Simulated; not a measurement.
# Cs2Cl4Cu2, r2SCAN: a self-consistent calculation at fixed positions

Program: an electronic-structure code (development build), plane waves with its own PAW datasets. The cell is a known structure type with other elements put in, then strained and with its atoms displaced. It was generated, and needn't be a real material.

## Input

Lengths are in Å, energies in eV and positions fractional. Keys for the starting density, mixing and convergence are left out.

```yaml
crystal:
  lattice:
    - [4.272971, 0.001763, -0.00048]
    - [2.132615, -9.373075, 0.003437]
    - [0.000624, 0.002178, -5.545065]
  atoms:
    - { symbol: Cs, position: [0.591455, 0.837918, 0.751131] }
    - { symbol: Cs, position: [0.422948, 0.165963, 0.239103] }
    - { symbol: Cl, position: [0.215683, 0.559456, 0.754715] }
    - { symbol: Cl, position: [0.787393, 0.43964, 0.253078] }
    - { symbol: Cu, position: [0.794954, 0.398041, 0.748027] }
    - { symbol: Cu, position: [0.191103, 0.600795, 0.250536] }
    - { symbol: Cl, position: [0.931932, 0.140518, 0.742388] }
    - { symbol: Cl, position: [0.06834, 0.856536, 0.245207] }
kpoints:
  mp_grid: { grid: [4, 2, 3], shift: [0.0, 0.0, 0.0] }
magnetization:
  spin_polarized: false
scf:
  occupations: { method: cold, width: 0.0324 }
  lower_state_search: "off"
hamiltonian:
  pseudopotentials: { kind: paw }
  xc: r2scan
basis:
  ecutwfc: 500
```

## Result

- Free energy: -28979.0812 eV per cell, -3622.3851 eV per atom (its zero depends on the PAW datasets)
- Energy extrapolated to zero smearing: -28979.0812 eV per cell
- Valence electrons: 84
- k-points at the start of the run: 14
- Spin: not polarised

Electrons near each atom are the smooth valence density's integral over a sphere (radii in Å: Cs 1.40, Cl 1.28, Cu 1.40). The spheres may overlap, only waves up to 11 Å⁻¹ are summed, and the values aren't ionic charges.

| Atom | Electrons |
|---|---|
| Cs 1 | 6.70 |
| Cs 2 | 6.69 |
| Cl 3 | 6.19 |
| Cl 4 | 6.20 |
| Cu 5 | 18.10 |
| Cu 6 | 18.11 |
| Cl 7 | 6.23 |
| Cl 8 | 6.23 |

Long-wave Fourier components of the smooth valence density, as its integral over the cell times exp(-iG·r), in electrons:

| h k l | d, Å | Re | Im |
|---|---|---|---|
| 0 1 0 | 9.374 | -25.4 | -0.16 |
| 0 0 1 | 5.545 | 0.15 | 0.01 |
| 0 1 -1 | 4.774 | -14.7 | -0.04 |
| 0 1 1 | 4.771 | 15.4 | 0.49 |
| 0 2 0 | 4.687 | 10.2 | 0.20 |
| 1 0 0 | 4.167 | 13.4 | 0.81 |
| 1 1 0 | 4.165 | 11.9 | 1.03 |
| 0 2 -1 | 3.581 | 22.3 | -0.31 |
| 0 2 1 | 3.578 | -22.6 | -0.02 |
| 1 -1 0 | 3.529 | -28.3 | -0.98 |
| 1 2 0 | 3.526 | -28.0 | -1.22 |
| 1 0 1 | 3.332 | -28.3 | -1.75 |
| 1 0 -1 | 3.330 | 27.6 | 0.63 |
| 1 1 1 | 3.330 | 27.7 | 1.84 |

This state isn't known to be the ground state.
